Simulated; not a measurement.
# TaO, r2SCAN: a self-consistent calculation at fixed positions

Program: an electronic-structure code (development build), plane waves with its own PAW datasets. The system is an isolated atom, molecule or cluster in a periodic box.

## Input

Lengths are in Å, energies in eV and positions fractional. Keys for the starting density, mixing and convergence are left out.

```yaml
crystal:
  lattice:
    - [10.344484, 0.0, 0.0]
    - [0.0, 12.856136, 0.0]
    - [0.0, 0.0, 9.230242]
  atoms:
    - { symbol: Ta, position: [0.489689, 0.148338, 0.048455] }
    - { symbol: O, position: [0.665379, 0.228071, 0.943968] }
kpoints:
  mp_grid: { grid: [1, 1, 1], shift: [0.0, 0.0, 0.0] }
magnetization:
  spin_polarized: false
scf:
  occupations: { method: fermi_dirac, width: 0.0295 }
  lower_state_search: "off"
hamiltonian:
  pseudopotentials: { kind: paw }
  xc: r2scan
basis:
  ecutwfc: 500
```

## Result

- Free energy: -10502.6361 eV per cell, -5251.3180 eV per atom (its zero depends on the PAW datasets)
- Energy extrapolated to zero smearing: -10502.6156 eV per cell
- Valence electrons: 19
- k-points at the start of the run: 1
- Spin: not polarised

Electrons near each atom are the smooth valence density's integral over a sphere (radii in Å: Ta 1.40, O 0.95). The spheres may overlap, only waves up to 11 Å⁻¹ are summed, and the values aren't ionic charges.

| Atom | Electrons |
|---|---|
| Ta 1 | 10.52 |
| O 2 | 5.30 |

Long-wave Fourier components of the smooth valence density, as its integral over the cell times exp(-iG·r), in electrons:

| h k l | d, Å | Re | Im |
|---|---|---|---|
| 0 1 0 | 12.856 | 8.00 | -15.9 |
| 1 0 0 | 10.345 | -14.9 | 4.67 |
| 0 0 1 | 9.230 | 16.8 | -1.28 |
| 1 1 0 | 8.059 | -2.45 | 12.4 |
| 1 -1 0 | 8.059 | -11.7 | -11.7 |
| 0 1 1 | 7.498 | 6.46 | -15.7 |
| 0 1 -1 | 7.498 | 7.60 | -12.4 |
| 1 0 1 | 6.887 | -15.0 | 6.35 |
| 1 0 -1 | 6.887 | -11.2 | 2.05 |
| 0 2 0 | 6.428 | -8.76 | -11.7 |
| 1 1 1 | 6.071 | -0.92 | 14.5 |
| 1 1 -1 | 6.071 | -3.22 | 7.47 |
| 1 -1 1 | 6.071 | -12.2 | -10.5 |
| 1 -1 -1 | 6.071 | -8.66 | -10.2 |

This state isn't known to be the ground state.
